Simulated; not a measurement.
# F8Cr4Zn2, r2SCAN: a self-consistent calculation at fixed positions

Program: an electronic-structure code (development build), plane waves with its own PAW datasets. The cell is a known structure type with other elements put in, at an estimated volume. It was generated, and needn't be a real material.

## Input

Lengths are in Å, energies in eV and positions fractional. Keys for the starting density, mixing and convergence are left out.

```yaml
crystal:
  lattice:
    - [0.0, 4.38181399, 4.38181399]
    - [4.38181399, 0.0, 4.38181399]
    - [4.38181399, 4.38181399, 0.0]
  atoms:
    - { symbol: F, position: [0.375, 0.375, 0.375] }
    - { symbol: F, position: [0.375, 0.875, 0.875] }
    - { symbol: F, position: [0.375, 0.375, 0.875] }
    - { symbol: F, position: [0.875, 0.375, 0.875] }
    - { symbol: F, position: [0.875, 0.375, 0.375] }
    - { symbol: F, position: [0.875, 0.875, 0.875] }
    - { symbol: F, position: [0.375, 0.875, 0.375] }
    - { symbol: F, position: [0.875, 0.875, 0.375] }
    - { symbol: Cr, position: [0.625, 0.625, 0.625] }
    - { symbol: Cr, position: [0.125, 0.625, 0.625] }
    - { symbol: Cr, position: [0.625, 0.625, 0.125] }
    - { symbol: Cr, position: [0.625, 0.125, 0.625] }
    - { symbol: Zn, position: [0.0, 0.0, 0.0] }
    - { symbol: Zn, position: [0.25, 0.25, 0.25] }
kpoints:
  mp_grid: { grid: [4, 4, 4], shift: [0.0, 0.0, 0.0] }
magnetization:
  spin_polarized: false
scf:
  occupations: { method: fermi_dirac }
  lower_state_search: "off"
hamiltonian:
  pseudopotentials: { kind: paw }
  xc: r2scan
basis:
  ecutwfc: 500
```

## Result

- Free energy: -26650.7438 eV per cell, -1903.6246 eV per atom (its zero depends on the PAW datasets)
- Energy extrapolated to zero smearing: -26650.4314 eV per cell
- Valence electrons: 136
- k-points at the start of the run: 8
- Spin: not polarised

Electrons near each atom are the smooth valence density's integral over a sphere (radii in Å: F 0.96, Cr 1.40, Zn 1.40). The spheres may overlap, only waves up to 11 Å⁻¹ are summed, and the values aren't ionic charges.

| Atom | Electrons |
|---|---|
| F 1 | 6.77 |
| F 2 | 6.77 |
| F 3 | 6.77 |
| F 4 | 6.77 |
| F 5 | 6.77 |
| F 6 | 6.77 |
| F 7 | 6.77 |
| F 8 | 6.77 |
| Cr 9 | 13.18 |
| Cr 10 | 13.18 |
| Cr 11 | 13.18 |
| Cr 12 | 13.18 |
| Zn 13 | 12.01 |
| Zn 14 | 12.01 |

Long-wave Fourier components of the smooth valence density, as its integral over the cell times exp(-iG·r), in electrons:

| h k l | d, Å | Re | Im |
|---|---|---|---|
| 0 0 1 | 5.060 | -6.56 | 6.56 |
| 0 1 0 | 5.060 | -6.56 | 6.56 |
| 1 0 0 | 5.060 | -6.56 | 6.56 |
| 1 1 1 | 5.060 | -6.56 | -6.56 |
| 0 1 -1 | 3.098 | 17.1 | 0.00 |
| 1 0 -1 | 3.098 | 17.1 | 0.00 |
| 1 1 2 | 3.098 | 17.1 | 0.00 |
| 1 2 1 | 3.098 | 17.1 | 0.00 |
| 1 -1 0 | 3.098 | 17.1 | 0.00 |
| 2 1 1 | 3.098 | 17.1 | 0.00 |
| 0 1 2 | 2.642 | 20.0 | 20.0 |
| 0 2 1 | 2.642 | 20.0 | 20.0 |
| 1 0 2 | 2.642 | 20.0 | 20.0 |
| 1 1 -1 | 2.642 | 20.0 | -20.0 |

This state isn't known to be the ground state.
